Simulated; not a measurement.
# PbTiO3, r2SCAN +U: a self-consistent calculation at fixed positions

Program: an electronic-structure code (development build), plane waves with its own PAW datasets. The cell is strained, with displaced atoms. It was generated, and needn't be a real material.

## Input

Lengths are in Å, energies in eV and positions fractional. Keys for the starting density, mixing and convergence are left out.

```yaml
crystal:
  lattice:
    - [3.85913, -0.061205, -0.073316]
    - [-0.061205, 4.151839, -0.066583]
    - [-0.073316, -0.066583, 4.01208]
  atoms:
    - { symbol: Pb, position: [0.010173, 0.988579, 0.983638] }
    - { symbol: Ti, position: [0.50883, 0.530449, 0.475771] }
    - { symbol: O, position: [0.993605, 0.487118, 0.452425] }
    - { symbol: O, position: [0.524322, 0.9524, 0.491957] }
    - { symbol: O, position: [0.501178, 0.504208, 0.99108] }
kpoints:
  mp_grid: { grid: [5, 4, 5], shift: [0.0, 0.5, 0.5] }
magnetization:
  spin_polarized: true
scf:
  occupations: { method: fermi_dirac }
hamiltonian:
  pseudopotentials: { kind: paw }
  xc: r2scan
  hubbard:
    projectors: all-electron-ortho-atomic
    sites:
      - { species: Ti, l: d, u_eff: 5.32 }
      - { species: O, l: p, u_eff: 0.0 }
    v: [{ species: [Ti, O], l: [d, p], v: 1.18, r_cut: 2.101 }]
basis:
  ecutwfc: 500
```

## Result

- Free energy: -16132.4630 eV per cell, -3226.4926 eV per atom (its zero depends on the PAW datasets)
- Energy extrapolated to zero smearing: -16132.4630 eV per cell
- Valence electrons: 44
- k-points at the start of the run: 50
- Spin: collinear, with every site's spin moment under 0.01 μB

Electrons near each atom are the smooth valence density's integral over a sphere (radii in Å: Pb 1.40, Ti 1.40, O 0.95). The spheres may overlap, only waves up to 11 Å⁻¹ are summed, and the values aren't ionic charges.

| Atom | Electrons |
|---|---|
| Pb 1 | 11.74 |
| Ti 2 | 12.03 |
| O 3 | 5.77 |
| O 4 | 5.77 |
| O 5 | 5.73 |

Long-wave Fourier components of the smooth valence density, as the integral over the cell of the density times exp(-iG·r), in electrons:

| h k l | d, Å | Re | Im |
|---|---|---|---|
| 0 1 0 | 4.149 | -4.48 | 3.65 |
| 0 0 1 | 4.008 | -4.03 | -1.84 |
| 1 0 0 | 3.856 | -4.25 | 0.91 |
| 0 1 -1 | 2.932 | 9.37 | -4.34 |
| 1 -1 0 | 2.870 | 9.84 | 2.21 |
| 0 1 1 | 2.836 | 9.26 | 0.91 |
| 1 0 -1 | 2.833 | 9.19 | -2.07 |
| 1 1 0 | 2.781 | 9.09 | -2.94 |
| 1 0 1 | 2.728 | 9.21 | -1.17 |
| 1 1 -1 | 2.340 | 11.3 | 1.11 |
| 1 -1 -1 | 2.339 | 10.1 | -4.40 |
| 1 -1 1 | 2.328 | 10.7 | -2.06 |
| 1 1 1 | 2.233 | 9.91 | 3.32 |
| 0 2 0 | 2.074 | 18.2 | 0.99 |

This state isn't known to be the ground state.
